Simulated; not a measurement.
# Sr2In4As4, a composed functional: a self-consistent calculation at fixed positions

Program: an electronic-structure code (development build), plane waves with its own PAW datasets. The cell is a known structure type with other elements put in, at an estimated volume. It was generated, and needn't be a real material.

## Input

Lengths are in Å, energies in eV and positions fractional. Keys for the starting density, mixing and convergence are left out.

```yaml
crystal:
  lattice:
    - [2.091972, 3.623401, 0.0]
    - [-2.091972, 3.623401, 0.0]
    - [0.0, 0.0, 18.201102]
  atoms:
    - { symbol: Sr, position: [0.0, 0.0, 0.5] }
    - { symbol: Sr, position: [0.0, 0.0, 0.0] }
    - { symbol: In, position: [0.6667, 0.6666, 0.32753] }
    - { symbol: In, position: [0.3334, 0.3333, 0.82753] }
    - { symbol: In, position: [0.6667, 0.6666, 0.17247] }
    - { symbol: In, position: [0.3333, 0.3333, 0.67247] }
    - { symbol: As, position: [0.3333, 0.3334, 0.39116] }
    - { symbol: As, position: [0.6666, 0.6667, 0.89116] }
    - { symbol: As, position: [0.3333, 0.3334, 0.10884] }
    - { symbol: As, position: [0.6667, 0.6667, 0.60884] }
kpoints:
  mp_grid: { grid: [5, 5, 1], shift: [0.0, 0.0, 0.5] }
magnetization:
  spin_polarized: false
scf:
  occupations: { method: fermi_dirac }
  lower_state_search: "off"
hamiltonian:
  pseudopotentials: { kind: paw }
  xc:
    exchange: { pbe: { weight: 1.0, kappa: 0.847, mu: 0.244 } }
    correlation: pbesol
basis:
  ecutwfc: 420
```

## Result

- Free energy: -49151.3911 eV per cell, -4915.1391 eV per atom (its zero depends on the PAW datasets)
- Energy extrapolated to zero smearing: -49151.3908 eV per cell
- Valence electrons: 132
- k-points at the start of the run: 9
- Spin: not polarised

Electrons near each atom are the smooth valence density's integral over a sphere (radii in Å: Sr 1.40, In 1.40, As 1.40). The spheres may overlap, only waves up to 11 Å⁻¹ are summed, and the values aren't ionic charges.

| Atom | Electrons |
|---|---|
| Sr 1 | 8.09 |
| Sr 2 | 8.09 |
| In 3 | 11.51 |
| In 4 | 11.51 |
| In 5 | 11.51 |
| In 6 | 11.51 |
| As 7 | 14.21 |
| As 8 | 14.21 |
| As 9 | 14.21 |
| As 10 | 14.21 |

Long-wave Fourier components of the smooth valence density, as its integral over the cell times exp(-iG·r), in electrons:

| h k l | d, Å | Re | Im |
|---|---|---|---|
| 0 0 2 | 9.101 | 2.21 | 0.00 |
| 0 0 4 | 4.550 | -46.8 | 0.00 |
| 0 1 0 | 3.623 | -29.0 | 0.00 |
| 1 1 0 | 3.623 | -29.0 | 0.00 |
| 1 0 0 | 3.623 | -29.0 | 0.00 |
| 0 1 1 | 3.554 | 1.86 | 0.02 |
| 0 1 -1 | 3.554 | -1.86 | -0.02 |
| 1 1 1 | 3.554 | -1.86 | -0.01 |
| 1 1 -1 | 3.554 | 1.87 | 0.01 |
| 1 0 1 | 3.554 | 1.86 | -0.01 |
| 1 0 -1 | 3.554 | -1.87 | 0.01 |
| 0 1 2 | 3.366 | 15.5 | 0.00 |
| 0 1 -2 | 3.366 | 15.5 | 0.00 |
| 1 1 2 | 3.366 | 15.5 | 0.01 |

This state isn't known to be the ground state.
